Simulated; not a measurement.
# Nd2Si4Co2, r2SCAN: a self-consistent calculation at fixed positions

Program: an electronic-structure code (development build), plane waves with its own PAW datasets. The cell is a known structure type with other elements put in, at an estimated volume. It was generated, and needn't be a real material.

## Input

Lengths are in Å, energies in eV and positions fractional. Keys for the starting density, mixing and convergence are left out.

```yaml
crystal:
  lattice:
    - [3.957, 0.0, 0.0]
    - [1.9785, -8.07703, 0.0]
    - [0.0, 0.0, -3.918758]
  atoms:
    - { symbol: Nd, position: [0.108, 0.784, 0.75] }
    - { symbol: Nd, position: [0.892, 0.216, 0.25] }
    - { symbol: Si, position: [0.2534, 0.4932, 0.25] }
    - { symbol: Si, position: [0.7466, 0.5068, 0.75] }
    - { symbol: Si, position: [0.4581, 0.0838, 0.75] }
    - { symbol: Si, position: [0.5419, 0.9162, 0.25] }
    - { symbol: Co, position: [0.6801, 0.6398, 0.25] }
    - { symbol: Co, position: [0.3199, 0.3602, 0.75] }
kpoints:
  mp_grid: { grid: [5, 3, 5], shift: [0.5, 0.0, 0.5] }
magnetization:
  spin_polarized: false
scf:
  occupations: { method: fermi_dirac, width: 0.0365 }
  lower_state_search: standard
hamiltonian:
  pseudopotentials: { kind: paw }
  xc: r2scan
basis:
  ecutwfc: 500
```

## Result

- Free energy: -27509.7096 eV per cell, -3438.7137 eV per atom (its zero depends on the PAW datasets)
- Energy extrapolated to zero smearing: -27509.6419 eV per cell
- Valence electrons: 78
- k-points at the start of the run: 38 (the crystal's symmetry wasn't imposed)
- Spin: not polarised

Electrons near each atom are the smooth valence density's integral over a sphere (radii in Å: Nd 1.40, Si 1.40, Co 1.39). The spheres may overlap, only waves up to 11 Å⁻¹ are summed, and the values aren't ionic charges.

| Atom | Electrons |
|---|---|
| Nd 1 | 11.64 |
| Nd 2 | 11.64 |
| Si 3 | 3.94 |
| Si 4 | 3.94 |
| Si 5 | 3.72 |
| Si 6 | 3.72 |
| Co 7 | 17.49 |
| Co 8 | 17.49 |

Long-wave Fourier components of the smooth valence density, as its integral over the cell times exp(-iG·r), in electrons:

| h k l | d, Å | Re | Im |
|---|---|---|---|
| 0 1 0 | 8.077 | -16.4 | 0.00 |
| 0 2 0 | 4.038 | -15.6 | 0.00 |
| 1 0 0 | 3.843 | -2.42 | 0.00 |
| 1 1 0 | 3.843 | -2.42 | 0.00 |
| 0 1 1 | 3.526 | 7.26 | -0.01 |
| 0 1 -1 | 3.526 | -7.26 | -0.01 |
| 1 2 0 | 3.189 | 17.4 | 0.00 |
| 1 -1 0 | 3.189 | 17.4 | 0.00 |
| 0 2 1 | 2.812 | -27.2 | 0.00 |
| 0 2 -1 | 2.812 | 27.2 | 0.00 |
| 1 0 1 | 2.744 | 27.8 | 0.00 |
| 1 0 -1 | 2.744 | -27.8 | 0.00 |
| 1 1 1 | 2.744 | -27.8 | 0.00 |
| 1 1 -1 | 2.744 | 27.8 | 0.00 |

This state isn't known to be the ground state.
